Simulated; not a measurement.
# GaTb2Si4Al6, r2SCAN: a self-consistent calculation at fixed positions

Program: an electronic-structure code (development build), plane waves with its own PAW datasets. The cell is a known structure type with other elements put in, at an estimated volume. It was generated, and needn't be a real material.

## Input

Lengths are in Å, energies in eV and positions fractional. Keys for the starting density, mixing and convergence are left out.

```yaml
crystal:
  lattice:
    - [2.07478, 3.593624, 0.0]
    - [-2.07478, 3.593624, 0.0]
    - [0.0, -2.395749, 16.68076]
  atoms:
    - { symbol: Ga, position: [0.0, 0.0, 0.0] }
    - { symbol: Tb, position: [0.43416, 0.43426, 0.30258] }
    - { symbol: Tb, position: [0.56584, 0.56574, 0.69742] }
    - { symbol: Si, position: [0.13521, 0.13521, 0.40563] }
    - { symbol: Si, position: [0.86479, 0.86479, 0.59437] }
    - { symbol: Al, position: [0.68281, 0.68271, 0.04833] }
    - { symbol: Al, position: [0.31719, 0.31729, 0.95167] }
    - { symbol: Al, position: [0.81467, 0.81457, 0.44391] }
    - { symbol: Al, position: [0.18533, 0.18543, 0.55609] }
    - { symbol: Si, position: [0.73393, 0.73383, 0.20169] }
    - { symbol: Si, position: [0.26607, 0.26617, 0.79831] }
    - { symbol: Al, position: [0.05152, 0.05152, 0.15456] }
    - { symbol: Al, position: [0.94848, 0.94848, 0.84544] }
kpoints:
  mp_grid: { grid: [5, 5, 1], shift: [0.0, 0.0, 0.5] }
magnetization:
  spin_polarized: false
scf:
  occupations: { method: fermi_dirac, width: 0.1456 }
  lower_state_search: standard
hamiltonian:
  pseudopotentials: { kind: paw }
  xc: r2scan
basis:
  ecutwfc: 500
```

## Result

- Free energy: -29495.6837 eV per cell, -2268.8987 eV per atom (its zero depends on the PAW datasets)
- Energy extrapolated to zero smearing: -29495.3843 eV per cell
- Valence electrons: 85
- k-points at the start of the run: 13
- Spin: not polarised

Electrons near each atom are the smooth valence density's integral over a sphere (radii in Å: Ga 1.40, Tb 1.40, Si 1.40, Al 1.40). The spheres may overlap, only waves up to 11 Å⁻¹ are summed, and the values aren't ionic charges.

| Atom | Electrons |
|---|---|
| Ga 1 | 12.64 |
| Tb 2 | 16.87 |
| Tb 3 | 16.87 |
| Si 4 | 3.61 |
| Si 5 | 3.61 |
| Al 6 | 2.25 |
| Al 7 | 2.25 |
| Al 8 | 2.23 |
| Al 9 | 2.23 |
| Si 10 | 3.53 |
| Si 11 | 3.53 |
| Al 12 | 2.17 |
| Al 13 | 2.17 |

Long-wave Fourier components of the smooth valence density, as its integral over the cell times exp(-iG·r), in electrons:

| h k l | d, Å | Re | Im |
|---|---|---|---|
| 0 0 1 | 16.681 | -0.05 | 0.00 |
| 0 0 2 | 8.340 | -12.5 | 0.00 |
| 0 0 3 | 5.560 | 31.8 | 0.00 |
| 0 0 4 | 4.170 | 15.5 | 0.00 |
| 0 1 0 | 3.584 | -10.4 | 0.00 |
| 1 0 0 | 3.584 | -10.4 | 0.00 |
| 1 1 -1 | 3.584 | -10.4 | 0.00 |
| 0 1 -1 | 3.557 | 22.9 | 0.00 |
| 1 0 -1 | 3.557 | 22.9 | 0.00 |
| 1 1 0 | 3.557 | 22.9 | 0.00 |
| 0 1 1 | 3.454 | 7.68 | 0.00 |
| 1 0 1 | 3.454 | 7.67 | 0.00 |
| 1 1 -2 | 3.454 | 7.67 | 0.00 |
| 0 1 -2 | 3.382 | 18.9 | 0.00 |

This state isn't known to be the ground state.
